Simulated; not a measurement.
# SiP, PBE: a self-consistent calculation at fixed positions

Program: an electronic-structure code (development build), plane waves with its own PAW datasets. The cell is a known structure type with other elements put in, then strained and with its atoms displaced. It was generated, and needn't be a real material.

## Input

Lengths are in Å, energies in eV and positions fractional. Keys for the starting density, mixing and convergence are left out.

```yaml
crystal:
  lattice:
    - [0.001738, 2.442312, 2.470301]
    - [2.452398, 0.023762, 2.448278]
    - [2.464215, 2.432106, 0.011944]
  atoms:
    - { symbol: Si, position: [0.001818, 0.010888, 0.99083] }
    - { symbol: P, position: [0.242579, 0.249859, 0.249041] }
kpoints:
  mp_grid: { grid: [6, 6, 6], shift: [0.5, 0.0, 0.5] }
magnetization:
  spin_polarized: false
scf:
  occupations: { method: fermi_dirac }
  lower_state_search: "off"
hamiltonian:
  pseudopotentials: { kind: paw }
  xc: pbe
basis:
  ecutwfc: 420
```

## Result

- Free energy: -1390.3418 eV per cell, -695.1709 eV per atom (its zero depends on the PAW datasets)
- Energy extrapolated to zero smearing: -1390.3252 eV per cell
- Valence electrons: 9
- k-points at the start of the run: 108
- Spin: not polarised

Electrons near each atom are the smooth valence density's integral over a sphere (radii in Å: Si 1.40, P 1.39). The spheres may overlap, only waves up to 11 Å⁻¹ are summed, and the values aren't ionic charges.

| Atom | Electrons |
|---|---|
| Si 1 | 4.36 |
| P 2 | 5.43 |

Long-wave Fourier components of the smooth valence density, as its integral over the cell times exp(-iG·r), in electrons:

| h k l | d, Å | Re | Im |
|---|---|---|---|
| 1 1 1 | 2.838 | 0.84 | 1.58 |
| 1 0 0 | 2.835 | 1.00 | -1.61 |
| 0 0 1 | 2.819 | 0.91 | -1.52 |
| 0 1 0 | 2.801 | 0.89 | -1.62 |
| 0 1 1 | 2.457 | -0.55 | -0.01 |
| 1 1 0 | 2.453 | -0.55 | -0.10 |
| 1 0 1 | 2.425 | -0.53 | -0.03 |
| 1 0 -1 | 1.740 | -0.11 | 0.01 |
| 2 1 1 | 1.737 | -0.10 | 0.01 |
| 1 2 1 | 1.732 | -0.13 | 0.01 |
| 1 1 2 | 1.731 | -0.13 | 0.00 |
| 1 -1 0 | 1.721 | -0.12 | -0.01 |
| 0 1 -1 | 1.713 | -0.15 | 0.02 |
| 2 1 0 | 1.485 | -0.25 | -0.26 |

This state isn't known to be the ground state.
